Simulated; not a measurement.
# Tl2Ca2, r2SCAN0: a self-consistent calculation at fixed positions

Program: an electronic-structure code (development build), plane waves with its own PAW datasets. The cell is a crystal's, with a point defect. It was generated, and needn't be a real material.

## Input

Lengths are in Å, energies in eV and positions fractional. Keys for the starting density, mixing and convergence are left out.

```yaml
crystal:
  lattice:
    - [7.716185, -0.061585, 0.066419]
    - [-0.030792, 3.904378, 0.007401]
    - [0.033209, 0.007401, 3.869675]
  atoms:
    - { symbol: Tl, position: [0.983795, 0.01224, 0.938234] }
    - { symbol: Ca, position: [0.502322, 0.999161, 0.996017] }
    - { symbol: Tl, position: [0.267154, 0.56117, 0.440986] }
    - { symbol: Ca, position: [0.767818, 0.523336, 0.498038] }
kpoints:
  mp_grid: { grid: [2, 3, 3], shift: [0, 0, 0] }
magnetization:
  spin_polarized: false
scf:
  occupations: { method: fermi_dirac, width: 0.0571 }
hamiltonian:
  pseudopotentials: { kind: paw }
  xc: r2scan0
basis:
  ecutwfc: 500
```

## Result

The hybrid ran on the mesh above. Its free energy and density were then corrected to a 3×5×5 mesh, by adding the change that an r2SCAN run showed between the two meshes.

- Free energy: -26555.0145 eV per cell, -6638.7536 eV per atom (its zero depends on the PAW datasets)
- Valence electrons: 46
- k-points at the start of the run: 10
- Spin: not polarised

Electrons near each atom are the smooth valence density's integral over a sphere (radii in Å: Tl 1.40, Ca 1.40). The spheres may overlap, only waves up to 11 Å⁻¹ are summed, and the values aren't ionic charges.

| Atom | Electrons |
|---|---|
| Tl 1 | 11.32 |
| Ca 2 | 8.42 |
| Tl 3 | 11.30 |
| Ca 4 | 8.44 |

Long-wave Fourier components of the smooth valence density, as the integral over the cell of the density times exp(-iG·r), in electrons:

| h k l | d, Å | Re | Im |
|---|---|---|---|
| 1 0 0 | 7.715 | 2.51 | -1.49 |
| 0 1 0 | 3.904 | 0.68 | 3.62 |
| 0 0 1 | 3.869 | -0.07 | 0.23 |
| 2 0 0 | 3.857 | 0.19 | 4.92 |
| 1 -1 0 | 3.506 | -0.28 | 3.10 |
| 1 0 1 | 3.483 | -1.81 | 5.33 |
| 1 1 0 | 3.461 | 4.01 | 1.32 |
| 1 0 -1 | 3.435 | 4.42 | -1.05 |
| 2 -1 0 | 2.766 | 22.5 | 2.21 |
| 2 0 1 | 2.756 | 21.5 | 3.37 |
| 0 1 1 | 2.754 | 22.4 | 1.31 |
| 0 1 -1 | 2.743 | 20.2 | -7.99 |
| 2 1 0 | 2.722 | 20.9 | -4.66 |
| 2 0 -1 | 2.708 | 21.1 | -5.98 |

This state isn't known to be the ground state.
